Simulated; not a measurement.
# SiKAg2Se4, PBE: a self-consistent calculation at fixed positions

Program: an electronic-structure code (development build), plane waves with its own PAW datasets. The cell is a known structure type with other elements put in, then strained and with its atoms displaced. It was generated, and needn't be a real material.

## Input

Lengths are in Å, energies in eV and positions fractional. Keys for the starting density, mixing and convergence are left out.

```yaml
crystal:
  lattice:
    - [-3.575575, 3.739127, 4.238651]
    - [3.50919, -3.611552, 4.069607]
    - [3.425741, 3.465947, -4.12638]
  atoms:
    - { symbol: Si, position: [0.493525, 0.523239, 0.041586] }
    - { symbol: K, position: [0.937169, 0.939358, 0.913152] }
    - { symbol: Ag, position: [0.703641, 0.184583, 0.518433] }
    - { symbol: Ag, position: [0.318353, 0.798041, 0.523517] }
    - { symbol: Se, position: [0.896616, 0.86558, 0.39203] }
    - { symbol: Se, position: [0.501491, 0.459195, 0.650516] }
    - { symbol: Se, position: [0.165182, 0.552886, 0.990108] }
    - { symbol: Se, position: [0.503118, 0.131097, 0.9652] }
kpoints:
  mp_grid: { grid: [3, 4, 4], shift: [0.0, 0.5, 0.0] }
magnetization:
  spin_polarized: false
scf:
  occupations: { method: fermi_dirac }
  lower_state_search: "off"
hamiltonian:
  pseudopotentials: { kind: paw }
  xc: pbe
basis:
  ecutwfc: 420
```

## Result

- Free energy: -39233.6530 eV per cell, -4904.2066 eV per atom (its zero depends on the PAW datasets)
- Energy extrapolated to zero smearing: -39233.5927 eV per cell
- Valence electrons: 115
- k-points at the start of the run: 24
- Spin: not polarised

Electrons near each atom are the smooth valence density's integral over a sphere (radii in Å: Si 1.40, K 1.40, Ag 1.40, Se 1.40). The spheres may overlap, only waves up to 11 Å⁻¹ are summed, and the values aren't ionic charges.

| Atom | Electrons |
|---|---|
| Si 1 | 3.56 |
| K 2 | 7.86 |
| Ag 3 | 17.98 |
| Ag 4 | 18.10 |
| Se 5 | 15.00 |
| Se 6 | 15.06 |
| Se 7 | 15.15 |
| Se 8 | 15.14 |

Long-wave Fourier components of the smooth valence density, as its integral over the cell times exp(-iG·r), in electrons:

| h k l | d, Å | Re | Im |
|---|---|---|---|
| 1 0 0 | 5.523 | -17.4 | 0.31 |
| 1 0 -1 | 5.361 | 2.81 | 1.39 |
| 0 1 -1 | 5.359 | -20.9 | 0.56 |
| 0 1 0 | 5.281 | 7.66 | 4.83 |
| 1 -1 0 | 5.099 | -15.9 | -2.74 |
| 0 0 1 | 4.892 | -15.3 | 13.5 |
| 1 1 -1 | 4.152 | -36.4 | 1.62 |
| 1 -1 1 | 3.599 | 2.84 | -1.49 |
| 1 -1 -1 | 3.465 | -1.47 | 1.18 |
| 2 0 -1 | 3.273 | 15.3 | -26.9 |
| 1 1 0 | 3.181 | 26.7 | 36.8 |
| 0 2 -1 | 3.169 | 23.7 | -33.1 |
| 1 1 -2 | 3.150 | 26.5 | 36.8 |
| 2 -1 0 | 3.062 | 21.7 | 26.6 |

This state isn't known to be the ground state.
